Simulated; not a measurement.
# La3Os2O10, a composed functional +U: a self-consistent calculation at fixed positions

Program: an electronic-structure code (development build), plane waves with its own PAW datasets. The cell is strained, with displaced atoms. It was generated, and needn't be a real material.

## Input

Lengths are in Å, energies in eV and positions fractional. Keys for the starting density, mixing and convergence are left out.

```yaml
crystal:
  lattice:
    - [3.94056, 3.968215, -0.000297]
    - [3.944467, -3.972097, -9.8e-05]
    - [3.017814, -0.001328, -6.255947]
  atoms:
    - { symbol: La, position: [0.499248, 0.499939, 0.006242] }
    - { symbol: La, position: [0.235784, 0.75004, 0.499831] }
    - { symbol: La, position: [0.764981, 0.24479, 0.496375] }
    - { symbol: Os, position: [0.141413, 0.13083, 0.815592] }
    - { symbol: Os, position: [0.861714, 0.873296, 0.185189] }
    - { symbol: O, position: [0.863521, 0.866683, 0.894134] }
    - { symbol: O, position: [0.11861, 0.135204, 0.121478] }
    - { symbol: O, position: [0.364602, 0.90115, 0.784935] }
    - { symbol: O, position: [0.10292, 0.608152, 0.219917] }
    - { symbol: O, position: [0.605187, 0.094769, 0.211021] }
    - { symbol: O, position: [0.908563, 0.393362, 0.773653] }
    - { symbol: O, position: [0.407512, 0.412335, 0.703504] }
    - { symbol: O, position: [0.615395, 0.605567, 0.26422] }
    - { symbol: O, position: [0.178918, 0.168354, 0.520324] }
    - { symbol: O, position: [0.817052, 0.8203, 0.464496] }
kpoints:
  mp_grid: { grid: [4, 4, 3], shift: [0.0, 0.5, 0.5] }
magnetization:
  spin_polarized: false
scf:
  occupations: { method: methfessel_paxton, width: 0.055 }
  lower_state_search: "off"
hamiltonian:
  pseudopotentials: { kind: paw }
  xc: { exchange: r2scan, correlation: pbe }
  hubbard:
    projectors: all-electron-ortho-atomic
    sites:
      - { species: Os, l: d, u_eff: 3.89 }
      - { species: O, l: p, u_eff: 6.91 }
basis:
  ecutwfc: 500
```

## Result

- Free energy: -47242.4152 eV per cell, -3149.4943 eV per atom (its zero depends on the PAW datasets)
- Energy extrapolated to zero smearing: -47242.4141 eV per cell
- Valence electrons: 125
- k-points at the start of the run: 24
- Spin: not polarised

Electrons near each atom are the smooth valence density's integral over a sphere (radii in Å: La 1.40, Os 1.40, O 0.95). The spheres may overlap, only waves up to 11 Å⁻¹ are summed, and the values aren't ionic charges.

| Atom | Electrons |
|---|---|
| La 1 | 8.04 |
| La 2 | 8.07 |
| La 3 | 8.04 |
| Os 4 | 15.64 |
| Os 5 | 15.96 |
| O 6 | 5.85 |
| O 7 | 5.86 |
| O 8 | 5.88 |
| O 9 | 5.82 |
| O 10 | 5.85 |
| O 11 | 5.82 |
| O 12 | 5.90 |
| O 13 | 5.97 |
| O 14 | 5.87 |
| O 15 | 5.95 |

Eigenvalues of the Hubbard occupation matrices (for one spin):

- Os 4 5d: 0.35 0.43 0.44 0.74 0.80
- Os 5 5d: 0.35 0.44 0.45 0.59 0.88
- O 6 2p: 0.77 0.82 0.92
- O 7 2p: 0.78 0.83 0.89
- O 8 2p: 0.78 0.82 0.88
- O 9 2p: 0.80 0.85 0.89
- O 10 2p: 0.79 0.83 0.90
- O 11 2p: 0.81 0.84 0.88
- O 12 2p: 0.80 0.84 0.89
- O 13 2p: 0.80 0.84 0.88
- O 14 2p: 0.76 0.87 0.89
- O 15 2p: 0.77 0.86 0.86

Long-wave Fourier components of the smooth valence density, as its integral over the cell times exp(-iG·r), in electrons:

| h k l | d, Å | Re | Im |
|---|---|---|---|
| 0 0 1 | 6.256 | 2.24 | -1.67 |
| 0 1 0 | 5.296 | 14.1 | 0.55 |
| 1 0 0 | 5.291 | 14.8 | -0.22 |
| 0 1 1 | 4.900 | 21.7 | -0.04 |
| 1 0 1 | 4.896 | 22.2 | 0.78 |
| 1 -1 0 | 3.970 | 26.6 | 0.02 |
| 1 1 1 | 3.900 | 21.9 | 1.06 |
| 1 1 0 | 3.551 | 4.23 | -0.58 |
| 0 1 -1 | 3.519 | -13.0 | 1.23 |
| 1 0 -1 | 3.517 | -16.4 | 0.80 |
| 1 -1 1 | 3.352 | 15.5 | -0.49 |
| 1 -1 -1 | 3.352 | 11.7 | 1.28 |
| 0 1 2 | 3.182 | -2.90 | 1.87 |
| 1 0 2 | 3.181 | -1.63 | 2.31 |

This state isn't known to be the ground state.
